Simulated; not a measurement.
# PdO2Ag2, HSE06: a self-consistent calculation at fixed positions

Program: an electronic-structure code (development build), plane waves with its own PAW datasets. The cell is strained, with displaced atoms. It was generated, and needn't be a real material.

## Input

Lengths are in Å, energies in eV and positions fractional. Keys for the starting density, mixing and convergence are left out.

```yaml
crystal:
  lattice:
    - [0.020192, 3.045909, 0.028352]
    - [4.664473, 0.030578, -0.119917]
    - [2.472612, 1.491599, -5.000875]
  atoms:
    - { symbol: Pd, position: [0.014401, 0.004664, 0.989351], spin: 1.0 }
    - { symbol: O, position: [0.362119, 0.86407, 0.273786], spin: 0.0 }
    - { symbol: O, position: [0.63093, 0.134991, 0.730477], spin: 0.0 }
    - { symbol: Ag, position: [0.363239, 0.355569, 0.282219], spin: 0.0 }
    - { symbol: Ag, position: [0.656969, 0.642778, 0.7152], spin: 0.0 }
kpoints:
  mp_grid: { grid: [4, 3, 2], shift: [0, 0, 0] }
magnetization:
  spin_polarized: true
scf:
  occupations: { method: fermi_dirac }
hamiltonian:
  pseudopotentials: { kind: paw }
  xc: hse06
basis:
  ecutwfc: 420
```

## Result

The hybrid ran on the mesh above. Its free energy and density were then corrected to a 6×4×4 mesh, by adding the change that a PBE run showed between the two meshes.

- Free energy: -23293.1976 eV per cell, -4658.6395 eV per atom (its zero depends on the PAW datasets)
- Valence electrons: 68
- k-points at the start of the run: 14
- Spin: collinear, with every site's spin moment under 0.01 μB

Electrons near each atom are the smooth valence density's integral over a sphere (radii in Å: Pd 1.40, O 0.95, Ag 1.40). The spheres may overlap, only waves up to 11 Å⁻¹ are summed, and the values aren't ionic charges.

| Atom | Electrons |
|---|---|
| Pd 1 | 17.62 |
| O 2 | 5.60 |
| O 3 | 5.66 |
| Ag 4 | 17.94 |
| Ag 5 | 17.94 |

Long-wave Fourier components of the smooth valence density, as its integral over the cell times exp(-iG·r), in electrons:

| h k l | d, Å | Re | Im |
|---|---|---|---|
| 0 0 1 | 4.949 | 6.85 | 0.96 |
| 0 1 1 | 4.303 | 1.48 | 0.19 |
| 0 1 0 | 4.133 | 2.02 | -0.48 |
| 1 0 0 | 2.926 | -9.46 | -0.20 |
| 1 0 1 | 2.895 | -10.5 | 0.57 |
| 0 1 2 | 2.762 | 24.8 | 1.74 |
| 0 1 -1 | 2.629 | 24.0 | -1.15 |
| 1 1 1 | 2.566 | 24.5 | -1.75 |
| 1 -1 0 | 2.533 | 24.2 | -2.28 |
| 0 0 2 | 2.475 | -17.4 | 1.19 |
| 0 2 1 | 2.330 | 36.5 | 0.40 |
| 1 -1 -1 | 2.297 | 5.29 | -0.75 |
| 1 1 2 | 2.289 | 6.73 | 0.26 |
| 1 1 0 | 2.266 | 4.73 | -0.73 |

This state isn't known to be the ground state.
